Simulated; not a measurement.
# Ba2NaOsO6, a composed functional: a self-consistent calculation at fixed positions

Program: an electronic-structure code (development build), plane waves with its own PAW datasets. The cell is a known structure type with other elements put in, at an estimated volume. It was generated, and needn't be a real material.

## Input

Lengths are in Å, energies in eV and positions fractional. Keys for the starting density, mixing and convergence are left out.

```yaml
crystal:
  lattice:
    - [0.0, 4.14795911, 4.14795911]
    - [4.14795911, 0.0, 4.14795911]
    - [4.14795911, 4.14795911, 0.0]
  atoms:
    - { symbol: Ba, position: [0.25, 0.25, 0.25] }
    - { symbol: Ba, position: [0.75, 0.75, 0.75] }
    - { symbol: Na, position: [0.5, 0.5, 0.5] }
    - { symbol: Os, position: [0.0, 0.0, 0.0] }
    - { symbol: O, position: [0.767, 0.233, 0.233] }
    - { symbol: O, position: [0.233, 0.767, 0.233] }
    - { symbol: O, position: [0.233, 0.767, 0.767] }
    - { symbol: O, position: [0.767, 0.233, 0.767] }
    - { symbol: O, position: [0.233, 0.233, 0.767] }
    - { symbol: O, position: [0.767, 0.767, 0.233] }
kpoints:
  mp_grid: { grid: [4, 4, 4], shift: [0.0, 0.0, 0.0] }
magnetization:
  spin_polarized: false
scf:
  occupations: { method: fermi_dirac }
  lower_state_search: "off"
hamiltonian:
  pseudopotentials: { kind: paw }
  xc:
    exchange: { pbe: { weight: 1.0, kappa: 0.849, mu: 0.2318 } }
    correlation: lda
basis:
  ecutwfc: 420
```

## Result

- Free energy: -28510.4147 eV per cell, -2851.0415 eV per atom (its zero depends on the PAW datasets)
- Energy extrapolated to zero smearing: -28510.3288 eV per cell
- Valence electrons: 81
- k-points at the start of the run: 8
- Spin: not polarised

Electrons near each atom are the smooth valence density's integral over a sphere (radii in Å: Ba 1.40, Na 1.40, Os 1.40, O 0.95). The spheres may overlap, only waves up to 11 Å⁻¹ are summed, and the values aren't ionic charges.

| Atom | Electrons |
|---|---|
| Ba 1 | 7.37 |
| Ba 2 | 7.37 |
| Na 3 | 8.76 |
| Os 4 | 15.66 |
| O 5 | 5.70 |
| O 6 | 5.70 |
| O 7 | 5.70 |
| O 8 | 5.70 |
| O 9 | 5.70 |
| O 10 | 5.70 |

Long-wave Fourier components of the smooth valence density, as its integral over the cell times exp(-iG·r), in electrons:

| h k l | d, Å | Re | Im |
|---|---|---|---|
| 0 0 1 | 4.790 | 7.87 | 0.00 |
| 0 1 0 | 4.790 | 7.87 | 0.00 |
| 1 0 0 | 4.790 | 7.87 | 0.00 |
| 1 1 1 | 4.790 | 7.87 | 0.00 |
| 0 1 1 | 4.148 | 18.7 | 0.00 |
| 1 0 1 | 4.148 | 18.7 | 0.00 |
| 1 1 0 | 4.148 | 18.7 | 0.00 |
| 0 1 -1 | 2.933 | 13.3 | 0.00 |
| 1 0 -1 | 2.933 | 13.3 | 0.00 |
| 1 1 2 | 2.933 | 13.3 | 0.00 |
| 1 2 1 | 2.933 | 13.3 | 0.00 |
| 1 -1 0 | 2.933 | 13.3 | 0.00 |
| 2 1 1 | 2.933 | 13.3 | 0.00 |
| 0 1 2 | 2.501 | 0.20 | 0.00 |

This state isn't known to be the ground state.
